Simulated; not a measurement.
# Br8TaLi6, r2SCAN: a self-consistent calculation at fixed positions

Program: an electronic-structure code (development build), plane waves with its own PAW datasets. The cell is a known structure type with other elements put in, then strained and with its atoms displaced. It was generated, and needn't be a real material.

## Input

Lengths are in Å, energies in eV and positions fractional. Keys for the starting density, mixing and convergence are left out.

```yaml
crystal:
  lattice:
    - [0.020418, 5.35508, 5.34492]
    - [5.311839, 0.000257, 5.365081]
    - [5.30865, 5.372052, 0.003446]
  atoms:
    - { symbol: Br, position: [0.263964, 0.249619, 0.243075] }
    - { symbol: Br, position: [0.788295, 0.751239, 0.725978] }
    - { symbol: Ta, position: [0.99329, 0.99503, 0.029755] }
    - { symbol: Li, position: [0.520974, 0.97763, 0.012238] }
    - { symbol: Li, position: [0.480198, 0.007575, 0.501667] }
    - { symbol: Li, position: [0.985476, 0.482837, 0.520715] }
    - { symbol: Li, position: [0.998052, 0.490097, 0.998685] }
    - { symbol: Li, position: [0.494419, 0.536372, 0.98421] }
    - { symbol: Li, position: [0.008689, 0.020744, 0.490576] }
    - { symbol: Br, position: [0.741956, 0.256165, 0.248572] }
    - { symbol: Br, position: [0.205955, 0.780347, 0.23355] }
    - { symbol: Br, position: [0.246015, 0.754607, 0.731379] }
    - { symbol: Br, position: [0.761702, 0.244923, 0.745234] }
    - { symbol: Br, position: [0.240627, 0.236624, 0.754816] }
    - { symbol: Br, position: [0.715253, 0.771243, 0.281124] }
kpoints:
  mp_grid: { grid: [3, 3, 3], shift: [0.0, 0.0, 0.5] }
magnetization:
  spin_polarized: false
scf:
  occupations: { method: fermi_dirac }
  lower_state_search: "off"
hamiltonian:
  pseudopotentials: { kind: paw }
  xc: r2scan
basis:
  ecutwfc: 500
```

## Result

- Free energy: -33536.5924 eV per cell, -2235.7728 eV per atom (its zero depends on the PAW datasets)
- Energy extrapolated to zero smearing: -33536.4371 eV per cell
- Valence electrons: 87
- k-points at the start of the run: 14
- Spin: not polarised

Electrons near each atom are the smooth valence density's integral over a sphere (radii in Å: Br 1.40, Ta 1.40, Li 1.40). The spheres may overlap, only waves up to 11 Å⁻¹ are summed, and the values aren't ionic charges.

| Atom | Electrons |
|---|---|
| Br 1 | 6.20 |
| Br 2 | 6.20 |
| Ta 3 | 11.45 |
| Li 4 | 2.60 |
| Li 5 | 2.80 |
| Li 6 | 2.72 |
| Li 7 | 2.59 |
| Li 8 | 2.54 |
| Li 9 | 2.74 |
| Br 10 | 6.24 |
| Br 11 | 6.46 |
| Br 12 | 6.18 |
| Br 13 | 6.21 |
| Br 14 | 6.23 |
| Br 15 | 6.22 |

Long-wave Fourier components of the smooth valence density, as its integral over the cell times exp(-iG·r), in electrons:

| h k l | d, Å | Re | Im |
|---|---|---|---|
| 1 1 1 | 6.174 | 12.3 | -0.69 |
| 0 1 0 | 6.173 | 13.4 | 0.22 |
| 0 0 1 | 6.168 | 8.82 | -1.63 |
| 1 0 0 | 6.142 | 12.6 | 0.46 |
| 1 0 1 | 5.363 | 5.90 | -0.57 |
| 1 1 0 | 5.353 | 5.61 | -0.15 |
| 0 1 1 | 5.300 | 5.08 | -3.95 |
| 0 1 -1 | 3.795 | 4.26 | 2.66 |
| 2 1 1 | 3.783 | 4.51 | -4.45 |
| 1 1 2 | 3.776 | 4.00 | -5.49 |
| 1 2 1 | 3.775 | 4.60 | -0.25 |
| 1 -1 0 | 3.764 | 4.43 | -0.87 |
| 1 0 -1 | 3.758 | 4.03 | -1.41 |
| 1 0 2 | 3.235 | 4.40 | -3.11 |

This state isn't known to be the ground state.
